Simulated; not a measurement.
# Co3Sn2La, PBE: a self-consistent calculation at fixed positions

Program: an electronic-structure code (development build), plane waves with its own PAW datasets. The cell is a known structure type with other elements put in, then strained and with its atoms displaced. It was generated, and needn't be a real material.

## Input

Lengths are in Å, energies in eV and positions fractional. Keys for the starting density, mixing and convergence are left out.

```yaml
crystal:
  lattice:
    - [5.95762, 0.013395, 0.003098]
    - [-2.967209, 5.146884, 0.009019]
    - [0.001838, 0.00724, 3.512395]
  atoms:
    - { symbol: Co, position: [0.491211, 0.997714, 0.497531] }
    - { symbol: Co, position: [0.491158, 0.498371, 0.487261] }
    - { symbol: Co, position: [0.000174, 0.502979, 0.491719] }
    - { symbol: Sn, position: [0.336631, 0.66321, 0.99638] }
    - { symbol: Sn, position: [0.664452, 0.334493, 0.990645] }
    - { symbol: La, position: [0.008047, 0.000316, 0.994302] }
kpoints:
  mp_grid: { grid: [4, 4, 5], shift: [0.5, 0.5, 0.5] }
magnetization:
  spin_polarized: false
scf:
  occupations: { method: fermi_dirac }
  lower_state_search: "off"
hamiltonian:
  pseudopotentials: { kind: paw }
  xc: pbe
basis:
  ecutwfc: 420
```

## Result

- Free energy: -33676.9806 eV per cell, -5612.8301 eV per atom (its zero depends on the PAW datasets)
- Energy extrapolated to zero smearing: -33676.9076 eV per cell
- Valence electrons: 90
- k-points at the start of the run: 40
- Spin: not polarised

Electrons near each atom are the smooth valence density's integral over a sphere (radii in Å: Co 1.39, Sn 1.40, La 1.40). The spheres may overlap, only waves up to 11 Å⁻¹ are summed, and the values aren't ionic charges.

| Atom | Electrons |
|---|---|
| Co 1 | 16.78 |
| Co 2 | 16.86 |
| Co 3 | 16.77 |
| Sn 4 | 12.76 |
| Sn 5 | 12.72 |
| La 6 | 8.16 |

Long-wave Fourier components of the smooth valence density, as its integral over the cell times exp(-iG·r), in electrons:

| h k l | d, Å | Re | Im |
|---|---|---|---|
| 1 0 0 | 5.168 | -19.4 | -2.06 |
| 0 1 0 | 5.154 | -19.4 | 0.25 |
| 1 -1 0 | 5.148 | -18.5 | -0.46 |
| 0 0 1 | 3.512 | -17.3 | -1.08 |
| 1 1 0 | 2.982 | 7.43 | 0.05 |
| 2 -1 0 | 2.979 | 7.37 | -0.91 |
| 1 -2 0 | 2.970 | 7.34 | -0.80 |
| 1 0 1 | 2.909 | 7.65 | 1.56 |
| 0 1 1 | 2.908 | 8.26 | 0.92 |
| 1 -1 -1 | 2.903 | 8.42 | 0.41 |
| 1 0 -1 | 2.901 | 8.25 | 0.88 |
| 1 -1 1 | 2.900 | 8.97 | -0.27 |
| 0 1 -1 | 2.897 | 7.73 | -1.60 |
| 2 0 0 | 2.584 | 30.9 | 2.30 |

This state isn't known to be the ground state.
